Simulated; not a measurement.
# YPb3, PBE with spin-orbit coupling: a self-consistent calculation at fixed positions

Program: an electronic-structure code (development build), plane waves with its own PAW datasets. The cell is a known structure type with other elements put in, at an estimated volume. It was generated, and needn't be a real material.

## Input

Lengths are in Å, energies in eV and positions fractional. Keys for the starting density, mixing and convergence are left out.

```yaml
crystal:
  lattice:
    - [4.90444, 0.0, 0.0]
    - [0.0, 4.90444, 0.0]
    - [0.0, 0.0, 4.96272]
  atoms:
    - { symbol: "Y", position: [0.0, 0.0, 0.0] }
    - { symbol: Pb, position: [0.5, 0.5, 0.0] }
    - { symbol: Pb, position: [0.0, 0.5, 0.5] }
    - { symbol: Pb, position: [0.5, 0.0, 0.5] }
kpoints:
  mp_grid: { grid: [4, 4, 4], shift: [0.0, 0.0, 0.0] }
magnetization:
  noncollinear: true
  spin_orbit: true
scf:
  occupations: { method: fermi_dirac }
hamiltonian:
  pseudopotentials: { kind: paw_fr }
  xc: pbe
basis:
  ecutwfc: 420
```

## Result

- Free energy: -39685.9990 eV per cell, -9921.4997 eV per atom (its zero depends on the PAW datasets)
- Energy extrapolated to zero smearing: -39685.9698 eV per cell
- Valence electrons: 53
- k-points at the start of the run: 18
- Spin: spinor wavefunctions, with every site's spin moment under 0.01 μB

Electrons near each atom are the smooth valence density's integral over a sphere (radii in Å: Y 1.40, Pb 1.40). The spheres may overlap, only waves up to 11 Å⁻¹ are summed, and the values aren't ionic charges.

| Atom | Electrons |
|---|---|
| Y 1 | 8.74 |
| Pb 2 | 12.07 |
| Pb 3 | 12.07 |
| Pb 4 | 12.07 |

Long-wave Fourier components of the smooth valence density, as its integral over the cell times exp(-iG·r), in electrons:

| h k l | d, Å | Re | Im |
|---|---|---|---|
| 0 0 1 | 4.963 | -2.92 | 0.00 |
| 0 1 0 | 4.904 | -2.92 | 0.00 |
| 1 0 0 | 4.904 | -2.92 | 0.00 |
| 0 1 1 | 3.488 | -2.66 | 0.00 |
| 0 1 -1 | 3.488 | -2.66 | 0.00 |
| 1 0 1 | 3.488 | -2.66 | 0.00 |
| 1 0 -1 | 3.488 | -2.66 | 0.00 |
| 1 1 0 | 3.468 | -2.66 | 0.00 |
| 1 -1 0 | 3.468 | -2.66 | 0.00 |
| 1 1 1 | 2.843 | 26.0 | 0.00 |
| 1 1 -1 | 2.843 | 26.0 | 0.00 |
| 1 -1 1 | 2.843 | 26.0 | 0.00 |
| 1 -1 -1 | 2.843 | 26.0 | 0.00 |
| 0 0 2 | 2.481 | 21.9 | 0.00 |

This state isn't known to be the ground state.
